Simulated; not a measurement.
# Cu5Ho, r2SCAN: a self-consistent calculation at fixed positions

Program: an electronic-structure code (development build), plane waves with its own PAW datasets. The cell is a known structure type with other elements put in, then strained and with its atoms displaced. It was generated, and needn't be a real material.

## Input

Lengths are in Å, energies in eV and positions fractional. Keys for the starting density, mixing and convergence are left out.

```yaml
crystal:
  lattice:
    - [0.009199, 3.520264, 3.487188]
    - [3.477057, 0.012771, 3.483615]
    - [3.456223, 3.495857, 0.033606]
  atoms:
    - { symbol: Cu, position: [0.384797, 0.380543, 0.345607] }
    - { symbol: Cu, position: [0.862603, 0.410081, 0.360759] }
    - { symbol: Cu, position: [0.377123, 0.372709, 0.871083] }
    - { symbol: Cu, position: [0.380008, 0.87105, 0.37397] }
    - { symbol: Cu, position: [0.001778, 0.997703, 0.994724] }
    - { symbol: Ho, position: [0.764035, 0.763649, 0.730753] }
kpoints:
  mp_grid: { grid: [5, 5, 5], shift: [0.5, 0.5, 0.0] }
magnetization:
  spin_polarized: false
scf:
  occupations: { method: fermi_dirac }
  lower_state_search: standard
hamiltonian:
  pseudopotentials: { kind: paw }
  xc: r2scan
basis:
  ecutwfc: 500
```

## Result

- Free energy: -44484.8690 eV per cell, -7414.1448 eV per atom (its zero depends on the PAW datasets)
- Energy extrapolated to zero smearing: -44484.6606 eV per cell
- Valence electrons: 116
- k-points at the start of the run: 63
- Spin: not polarised

Electrons near each atom are the smooth valence density's integral over a sphere (radii in Å: Cu 1.40, Ho 1.40). The spheres may overlap, only waves up to 11 Å⁻¹ are summed, and the values aren't ionic charges.

| Atom | Electrons |
|---|---|
| Cu 1 | 18.85 |
| Cu 2 | 18.88 |
| Cu 3 | 18.87 |
| Cu 4 | 18.89 |
| Cu 5 | 18.30 |
| Ho 6 | 18.90 |

Long-wave Fourier components of the smooth valence density, as the integral over the cell of the density times exp(-iG·r), in electrons:

| h k l | d, Å | Re | Im |
|---|---|---|---|
| 1 1 1 | 4.037 | -6.28 | 8.95 |
| 1 0 0 | 4.022 | -7.44 | -5.11 |
| 0 1 0 | 4.017 | -8.11 | -3.48 |
| 0 0 1 | 3.985 | -5.48 | -9.25 |
| 1 0 1 | 3.502 | 1.92 | -0.05 |
| 1 1 0 | 3.468 | 0.08 | 2.71 |
| 0 1 1 | 3.462 | 1.49 | -0.07 |
| 2 1 1 | 2.477 | 24.7 | -2.24 |
| 1 -1 0 | 2.466 | 25.4 | -4.20 |
| 1 2 1 | 2.461 | 24.1 | -4.98 |
| 1 1 2 | 2.458 | 25.1 | -1.93 |
| 0 1 -1 | 2.451 | 23.5 | -9.57 |
| 1 0 -1 | 2.440 | 23.9 | -6.00 |
| 2 0 1 | 2.114 | 29.9 | -24.2 |

This state isn't known to be the ground state. Spin polarisation was switched off, and a magnetic state may lie much lower.
